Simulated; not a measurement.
# Zr4F8O2Se2, PBE: a self-consistent calculation at fixed positions

Program: an electronic-structure code (development build), plane waves with its own PAW datasets. The cell is a known structure type with other elements put in, at an estimated volume. It was generated, and needn't be a real material.

## Input

Lengths are in Å, energies in eV and positions fractional. Keys for the starting density, mixing and convergence are left out.

```yaml
crystal:
  lattice:
    - [5.540232, 0.0, 0.0]
    - [2.770116, -6.150606, 0.0]
    - [0.0, 0.0, -5.730881]
  atoms:
    - { symbol: Zr, position: [0.577, 0.846, 0.75] }
    - { symbol: Zr, position: [0.423, 0.154, 0.25] }
    - { symbol: F, position: [0.6585, 0.2156, 0.5424] }
    - { symbol: F, position: [0.3415, 0.7844, 0.0424] }
    - { symbol: F, position: [0.8741, 0.7844, 0.4576] }
    - { symbol: F, position: [0.1259, 0.2156, 0.9576] }
    - { symbol: F, position: [0.3415, 0.7844, 0.4576] }
    - { symbol: F, position: [0.6585, 0.2156, 0.9576] }
    - { symbol: F, position: [0.1259, 0.2156, 0.5424] }
    - { symbol: F, position: [0.8741, 0.7844, 0.0424] }
    - { symbol: O, position: [0.7719, 0.4562, 0.75] }
    - { symbol: O, position: [0.2281, 0.5438, 0.25] }
    - { symbol: Zr, position: [0.2521, 0.4958, 0.75] }
    - { symbol: Zr, position: [0.7479, 0.5042, 0.25] }
    - { symbol: Se, position: [0.89687, 0.20626, 0.75] }
    - { symbol: Se, position: [0.10313, 0.79374, 0.25] }
kpoints:
  mp_grid: { grid: [4, 3, 3], shift: [0.5, 0.5, 0.0] }
magnetization:
  spin_polarized: false
scf:
  occupations: { method: fermi_dirac }
  lower_state_search: "off"
hamiltonian:
  pseudopotentials: { kind: paw }
  xc: pbe
basis:
  ecutwfc: 420
```

## Result

- Free energy: -35252.4730 eV per cell, -2203.2796 eV per atom (its zero depends on the PAW datasets)
- Energy extrapolated to zero smearing: -35252.1575 eV per cell
- Valence electrons: 148
- k-points at the start of the run: 12
- Spin: not polarised

Electrons near each atom are the smooth valence density's integral over a sphere (radii in Å: Zr 1.40, F 0.96, O 0.95, Se 1.40). The spheres may overlap, only waves up to 11 Å⁻¹ are summed, and the values aren't ionic charges.

| Atom | Electrons |
|---|---|
| Zr 1 | 10.16 |
| Zr 2 | 10.16 |
| F 3 | 6.85 |
| F 4 | 6.85 |
| F 5 | 6.85 |
| F 6 | 6.85 |
| F 7 | 6.85 |
| F 8 | 6.85 |
| F 9 | 6.85 |
| F 10 | 6.85 |
| O 11 | 6.03 |
| O 12 | 6.03 |
| Zr 13 | 10.03 |
| Zr 14 | 10.03 |
| Se 15 | 18.49 |
| Se 16 | 18.49 |

Long-wave Fourier components of the smooth valence density, as its integral over the cell times exp(-iG·r), in electrons:

| h k l | d, Å | Re | Im |
|---|---|---|---|
| 0 1 0 | 6.151 | -0.18 | 0.00 |
| 1 0 0 | 5.051 | 10.7 | 0.00 |
| 1 1 0 | 5.051 | 10.7 | 0.00 |
| 0 1 1 | 4.193 | 26.5 | 0.00 |
| 0 1 -1 | 4.193 | -26.5 | 0.00 |
| 1 0 1 | 3.789 | -17.1 | 0.00 |
| 1 0 -1 | 3.789 | 17.1 | 0.00 |
| 1 1 1 | 3.789 | 17.1 | 0.00 |
| 1 1 -1 | 3.789 | -17.1 | 0.00 |
| 1 2 0 | 3.296 | -14.8 | 0.00 |
| 1 -1 0 | 3.296 | -14.8 | 0.00 |
| 0 2 0 | 3.075 | -42.2 | 0.00 |
| 0 0 2 | 2.865 | -16.0 | 0.00 |
| 1 2 1 | 2.857 | 34.8 | 0.00 |

This state isn't known to be the ground state.
